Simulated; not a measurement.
# La3Mg3Tl3, PBE: a self-consistent calculation at fixed positions

Program: an electronic-structure code (development build), plane waves with its own PAW datasets. The cell is a slab in vacuum. It was generated, and needn't be a real material.

## Input

Lengths are in Å, energies in eV and positions fractional. Keys for the starting density, mixing and convergence are left out.

```yaml
crystal:
  lattice:
    - [4.711942, 0.0, 0.0]
    - [-0.311632, -7.579478, 0.0]
    - [0.0, 0.0, 21.97056971]
  atoms:
    - { symbol: La, position: [0.001263, 0.844923, 0.44200184] }
    - { symbol: La, position: [0.992618, 0.352659, 0.48304592] }
    - { symbol: La, position: [0.967707, 0.998389, 0.61171604] }
    - { symbol: Mg, position: [0.481622, 0.69373, 0.54136595] }
    - { symbol: Mg, position: [0.500991, 0.178982, 0.38688118] }
    - { symbol: Mg, position: [0.476793, 0.321324, 0.61271911] }
    - { symbol: Tl, position: [0.975746, 0.57142, 0.61311882] }
    - { symbol: Tl, position: [0.487928, 0.07526, 0.5121769] }
    - { symbol: Tl, position: [0.506942, 0.559287, 0.41201084] }
kpoints:
  mp_grid: { grid: [4, 3, 1], shift: [0.0, 0.5, 0.0] }
magnetization:
  spin_polarized: false
scf:
  occupations: { method: cold, width: 0.0367 }
  lower_state_search: "off"
hamiltonian:
  pseudopotentials: { kind: paw }
  xc: pbe
efield:
  axis: 3
  dipole_correction: true
basis:
  ecutwfc: 420
```

## Result

- Free energy: -58852.9663 eV per cell, -6539.2185 eV per atom (its zero depends on the PAW datasets)
- Energy extrapolated to zero smearing: -58852.9664 eV per cell
- Valence electrons: 102
- k-points at the start of the run: 7
- Spin: not polarised

Electrons near each atom are the smooth valence density's integral over a sphere (radii in Å: La 1.40, Mg 1.40, Tl 1.40). The spheres may overlap, only waves up to 11 Å⁻¹ are summed, and the values aren't ionic charges.

| Atom | Electrons |
|---|---|
| La 1 | 8.20 |
| La 2 | 8.25 |
| La 3 | 8.19 |
| Mg 4 | 8.95 |
| Mg 5 | 8.83 |
| Mg 6 | 8.88 |
| Tl 7 | 11.37 |
| Tl 8 | 11.54 |
| Tl 9 | 11.41 |

Long-wave Fourier components of the smooth valence density, as the integral over the cell of the density times exp(-iG·r), in electrons:

| h k l | d, Å | Re | Im |
|---|---|---|---|
| 0 0 1 | 21.971 | -87.0 | 7.10 |
| 0 0 2 | 10.985 | 49.9 | -8.95 |
| 0 1 0 | 7.580 | -5.70 | -3.64 |
| 0 0 3 | 7.324 | -9.20 | 4.46 |
| 0 1 1 | 7.165 | 2.67 | 0.39 |
| 0 1 -1 | 7.165 | 4.87 | 4.10 |
| 0 1 2 | 6.239 | 2.62 | 3.10 |
| 0 1 -2 | 6.239 | -0.37 | -1.18 |
| 0 0 4 | 5.493 | -17.8 | 2.83 |
| 0 1 3 | 5.267 | -7.88 | -4.00 |
| 0 1 -3 | 5.267 | -5.72 | -3.35 |
| 1 0 0 | 4.708 | -14.3 | 0.70 |
| 1 0 1 | 4.604 | 12.6 | 9.39 |
| 1 0 -1 | 4.604 | 13.5 | -9.89 |

This state isn't known to be the ground state.
